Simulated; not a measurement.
# BaAs2Mn2, a composed functional: a self-consistent calculation at fixed positions

Program: an electronic-structure code (development build), plane waves with its own PAW datasets. The cell is a known structure type with other elements put in, at an estimated volume. It was generated, and needn't be a real material.

## Input

Lengths are in Å, energies in eV and positions fractional. Keys for the starting density, mixing and convergence are left out.

```yaml
crystal:
  lattice:
    - [0.0, 4.112171, 0.0]
    - [4.112171, 0.0, 0.0]
    - [2.056086, 2.056086, -6.652101]
  atoms:
    - { symbol: Ba, position: [0.0, 0.0, 0.0] }
    - { symbol: As, position: [0.357, 0.357, 0.286] }
    - { symbol: As, position: [0.643, 0.643, 0.714] }
    - { symbol: Mn, position: [0.75, 0.25, 0.5] }
    - { symbol: Mn, position: [0.25, 0.75, 0.5] }
kpoints:
  mp_grid: { grid: [3, 3, 2], shift: [0, 0, 0] }
magnetization:
  spin_polarized: false
scf:
  occupations: { method: gaussian, width: 0.0267 }
hamiltonian:
  pseudopotentials: { kind: paw }
  xc:
    exchange: pbe
    correlation: pbe
    exx: { coeff: 0.242, omega: 0.242 }
basis:
  ecutwfc: 420
```

## Result

The hybrid ran on the mesh above. Its free energy and density were then corrected to a 5×5×3 mesh, by adding the change that a PBE run showed between the two meshes.

- Free energy: -23462.8131 eV per cell, -4692.5626 eV per atom (its zero depends on the PAW datasets)
- Valence electrons: 70
- k-points at the start of the run: 8
- Spin: not polarised

Electrons near each atom are the smooth valence density's integral over a sphere (radii in Å: Ba 1.40, As 1.40, Mn 1.40). The spheres may overlap, only waves up to 11 Å⁻¹ are summed, and the values aren't ionic charges.

| Atom | Electrons |
|---|---|
| Ba 1 | 7.31 |
| As 2 | 14.22 |
| As 3 | 14.22 |
| Mn 4 | 14.45 |
| Mn 5 | 14.45 |

Long-wave Fourier components of the smooth valence density, as its integral over the cell times exp(-iG·r), in electrons:

| h k l | d, Å | Re | Im |
|---|---|---|---|
| 0 0 1 | 6.652 | -26.1 | 0.00 |
| 0 1 1 | 3.929 | -9.56 | 0.00 |
| 1 0 1 | 3.929 | -9.56 | 0.00 |
| 0 1 0 | 3.929 | -9.56 | 0.00 |
| 1 0 0 | 3.929 | -9.56 | 0.00 |
| 0 0 2 | 3.326 | 6.64 | 0.00 |
| 0 1 2 | 3.015 | 21.5 | 0.00 |
| 0 1 -1 | 3.015 | 21.5 | 0.00 |
| 1 0 2 | 3.015 | 21.5 | 0.00 |
| 1 0 -1 | 3.015 | 21.5 | 0.00 |
| 1 1 1 | 2.908 | 2.71 | 0.00 |
| 1 -1 0 | 2.908 | 2.69 | 0.00 |
| 1 1 0 | 2.664 | 17.8 | 0.00 |
| 1 1 2 | 2.664 | 17.8 | 0.00 |

This state isn't known to be the ground state.
